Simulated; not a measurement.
# Au2Si2Rh, a composed functional: a self-consistent calculation at fixed positions

Program: an electronic-structure code (development build), plane waves with its own PAW datasets. The cell is a known structure type with other elements put in, at an estimated volume. It was generated, and needn't be a real material.

## Input

Lengths are in Å, energies in eV and positions fractional. Keys for the starting density, mixing and convergence are left out.

```yaml
crystal:
  lattice:
    - [0.0, 4.078341, 0.0]
    - [4.078341, 0.0, 0.0]
    - [2.039171, 2.039171, -4.826886]
  atoms:
    - { symbol: Au, position: [0.75, 0.25, 0.5] }
    - { symbol: Au, position: [0.25, 0.75, 0.5] }
    - { symbol: Si, position: [0.39, 0.39, 0.22] }
    - { symbol: Si, position: [0.61, 0.61, 0.78] }
    - { symbol: Rh, position: [0.0, 0.0, 0.0] }
kpoints:
  mp_grid: { grid: [3, 3, 3], shift: [0, 0, 0] }
magnetization:
  spin_polarized: false
scf:
  occupations: { method: fermi_dirac }
hamiltonian:
  pseudopotentials: { kind: paw }
  xc:
    exchange: pbe
    correlation: pbe
    exx: [{ coeff: 0.176, omega: 0.422 }, { coeff: 0.057 }]
basis:
  ecutwfc: 420
```

## Result

The hybrid ran on the mesh above. Its free energy and density were then corrected to a 5×5×4 mesh, by adding the change that a PBE run showed between the two meshes.

- Free energy: -33976.1824 eV per cell, -6795.2365 eV per atom (its zero depends on the PAW datasets)
- Valence electrons: 63
- k-points at the start of the run: 6
- Spin: not polarised

Electrons near each atom are the smooth valence density's integral over a sphere (radii in Å: Au 1.40, Si 1.40, Rh 1.40). The spheres may overlap, only waves up to 11 Å⁻¹ are summed, and the values aren't ionic charges.

| Atom | Electrons |
|---|---|
| Au 1 | 18.19 |
| Au 2 | 18.19 |
| Si 3 | 3.88 |
| Si 4 | 3.88 |
| Rh 5 | 15.96 |

Long-wave Fourier components of the smooth valence density, as its integral over the cell times exp(-iG·r), in electrons:

| h k l | d, Å | Re | Im |
|---|---|---|---|
| 0 0 1 | 4.827 | -15.9 | 0.00 |
| 0 1 1 | 3.757 | 9.87 | 0.00 |
| 1 0 1 | 3.757 | 9.87 | 0.00 |
| 0 1 0 | 3.757 | 9.87 | 0.00 |
| 1 0 0 | 3.757 | 9.87 | 0.00 |
| 1 1 1 | 2.884 | -10.3 | 0.00 |
| 1 -1 0 | 2.884 | -10.3 | 0.00 |
| 0 1 2 | 2.526 | 9.54 | 0.00 |
| 0 1 -1 | 2.526 | 9.55 | 0.00 |
| 1 0 2 | 2.526 | 9.54 | 0.00 |
| 1 0 -1 | 2.526 | 9.55 | 0.00 |
| 1 1 0 | 2.476 | 28.3 | 0.00 |
| 1 1 2 | 2.476 | 28.3 | 0.00 |
| 1 -1 1 | 2.476 | 28.3 | 0.00 |

This state isn't known to be the ground state.
